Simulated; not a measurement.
# O8H4P2Tl2, PBE: a self-consistent calculation at fixed positions

Program: an electronic-structure code (development build), plane waves with its own PAW datasets. The cell is a known structure type with other elements put in, at an estimated volume. It was generated, and needn't be a real material.

## Input

Lengths are in Å, energies in eV and positions fractional. Keys for the starting density, mixing and convergence are left out.

```yaml
crystal:
  lattice:
    - [7.492741, 0.0, 0.0]
    - [0.0, 6.044763, 0.0]
    - [-1.407427, 0.0, 4.40208]
  atoms:
    - { symbol: O, position: [0.3222, 0.75, 0.8447] }
    - { symbol: O, position: [0.6778, 0.25, 0.1553] }
    - { symbol: H, position: [0.348, 0.75, 0.195] }
    - { symbol: H, position: [0.652, 0.25, 0.805] }
    - { symbol: P, position: [0.237, 0.75, 0.5293] }
    - { symbol: P, position: [0.763, 0.25, 0.4707] }
    - { symbol: O, position: [0.3898, 0.75, 0.3874] }
    - { symbol: O, position: [0.6102, 0.25, 0.6126] }
    - { symbol: H, position: [0.0, 0.5, 0.5] }
    - { symbol: H, position: [0.0, 0.0, 0.5] }
    - { symbol: O, position: [0.1266, 0.554, 0.4178] }
    - { symbol: O, position: [0.8734, 0.054, 0.5822] }
    - { symbol: O, position: [0.8734, 0.446, 0.5822] }
    - { symbol: O, position: [0.1266, 0.946, 0.4178] }
    - { symbol: Tl, position: [0.26569, 0.25, 0.0354] }
    - { symbol: Tl, position: [0.73431, 0.75, 0.9646] }
kpoints:
  mp_grid: { grid: [3, 3, 4], shift: [0.0, 0.5, 0.0] }
magnetization:
  spin_polarized: false
scf:
  occupations: { method: cold, width: 0.0628 }
  lower_state_search: "off"
hamiltonian:
  pseudopotentials: { kind: paw }
  xc: pbe
basis:
  ecutwfc: 420
```

## Result

- Free energy: -29003.0591 eV per cell, -1812.6912 eV per atom (its zero depends on the PAW datasets)
- Energy extrapolated to zero smearing: -29003.0591 eV per cell
- Valence electrons: 88
- k-points at the start of the run: 14
- Spin: not polarised

Electrons near each atom are the smooth valence density's integral over a sphere (radii in Å: O 0.95, H 0.66, P 1.39, Tl 1.40). The spheres may overlap, only waves up to 11 Å⁻¹ are summed, and the values aren't ionic charges.

| Atom | Electrons |
|---|---|
| O 1 | 6.07 |
| O 2 | 6.07 |
| H 3 | 1.46 |
| H 4 | 1.46 |
| P 5 | 12.01 |
| P 6 | 12.01 |
| O 7 | 6.27 |
| O 8 | 6.27 |
| H 9 | 0.90 |
| H 10 | 0.90 |
| O 11 | 6.10 |
| O 12 | 6.10 |
| O 13 | 6.10 |
| O 14 | 6.10 |
| Tl 15 | 11.09 |
| Tl 16 | 11.09 |

Long-wave Fourier components of the smooth valence density, as its integral over the cell times exp(-iG·r), in electrons:

| h k l | d, Å | Re | Im |
|---|---|---|---|
| 1 0 0 | 7.137 | 1.32 | 0.00 |
| 1 1 0 | 4.613 | 9.73 | 0.00 |
| 1 -1 0 | 4.613 | -9.73 | 0.00 |
| 0 0 1 | 4.402 | -8.85 | 0.00 |
| 1 0 -1 | 4.392 | -5.18 | 0.00 |
| 2 0 0 | 3.568 | -24.1 | 0.00 |
| 0 1 1 | 3.558 | -1.79 | 0.00 |
| 0 1 -1 | 3.558 | 1.79 | 0.00 |
| 1 1 -1 | 3.553 | -24.0 | 0.00 |
| 1 -1 -1 | 3.553 | 24.0 | 0.00 |
| 1 0 1 | 3.322 | -18.5 | 0.00 |
| 2 0 -1 | 3.308 | -8.47 | 0.00 |
| 2 1 0 | 3.073 | -7.92 | 0.00 |
| 2 -1 0 | 3.073 | 7.92 | 0.00 |

This state isn't known to be the ground state.
